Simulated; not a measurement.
# Rh2P2Ca, HSE06: a self-consistent calculation at fixed positions

Program: an electronic-structure code (development build), plane waves with its own PAW datasets. The cell is a known structure type with other elements put in, then strained and with its atoms displaced. It was generated, and needn't be a real material.

## Input

Lengths are in Å, energies in eV and positions fractional. Keys for the starting density, mixing and convergence are left out.

```yaml
crystal:
  lattice:
    - [1.944664, 3.362166, 0.019435]
    - [-1.994604, 3.390999, 0.070261]
    - [-0.086043, 0.087669, 6.804588]
  atoms:
    - { symbol: Rh, position: [0.33408, 0.327612, 0.609754] }
    - { symbol: Rh, position: [0.665816, 0.653953, 0.394285] }
    - { symbol: P, position: [0.317653, 0.333499, 0.256749] }
    - { symbol: P, position: [0.669524, 0.686186, 0.735298] }
    - { symbol: Ca, position: [0.97812, 0.981232, 0.987547] }
kpoints:
  mp_grid: { grid: [3, 3, 2], shift: [0, 0, 0] }
magnetization:
  spin_polarized: false
scf:
  occupations: { method: fermi_dirac }
hamiltonian:
  pseudopotentials: { kind: paw }
  xc: hse06
basis:
  ecutwfc: 420
```

## Result

The hybrid ran on the mesh above. Its free energy and density were then corrected to a 5×5×3 mesh, by adding the change that a PBE run showed between the two meshes.

- Free energy: -16143.4024 eV per cell, -3228.6805 eV per atom (its zero depends on the PAW datasets)
- Valence electrons: 54
- k-points at the start of the run: 10
- Spin: not polarised

Electrons near each atom are the smooth valence density's integral over a sphere (radii in Å: Rh 1.40, P 1.39, Ca 1.40). The spheres may overlap, only waves up to 11 Å⁻¹ are summed, and the values aren't ionic charges.

| Atom | Electrons |
|---|---|
| Rh 1 | 16.51 |
| Rh 2 | 16.49 |
| P 3 | 4.74 |
| P 4 | 4.90 |
| Ca 5 | 8.52 |

Long-wave Fourier components of the smooth valence density, as its integral over the cell times exp(-iG·r), in electrons:

| h k l | d, Å | Re | Im |
|---|---|---|---|
| 0 0 1 | 6.801 | -16.0 | 0.97 |
| 0 1 0 | 3.423 | -8.09 | 0.14 |
| 0 0 2 | 3.401 | 6.70 | 0.62 |
| 1 0 0 | 3.381 | -7.70 | 0.77 |
| 1 1 0 | 3.376 | -7.84 | 0.97 |
| 0 1 1 | 3.102 | 23.0 | 2.19 |
| 1 1 1 | 3.055 | 4.43 | 1.70 |
| 1 0 -1 | 3.038 | 5.67 | 0.35 |
| 1 0 1 | 3.017 | 22.5 | 0.74 |
| 0 1 -1 | 3.015 | 5.93 | -0.25 |
| 1 1 -1 | 2.993 | 22.5 | 2.54 |
| 0 1 2 | 2.456 | -11.1 | 0.69 |
| 1 1 2 | 2.427 | 18.2 | 2.27 |
| 1 0 -2 | 2.408 | 17.7 | 0.20 |

This state isn't known to be the ground state.
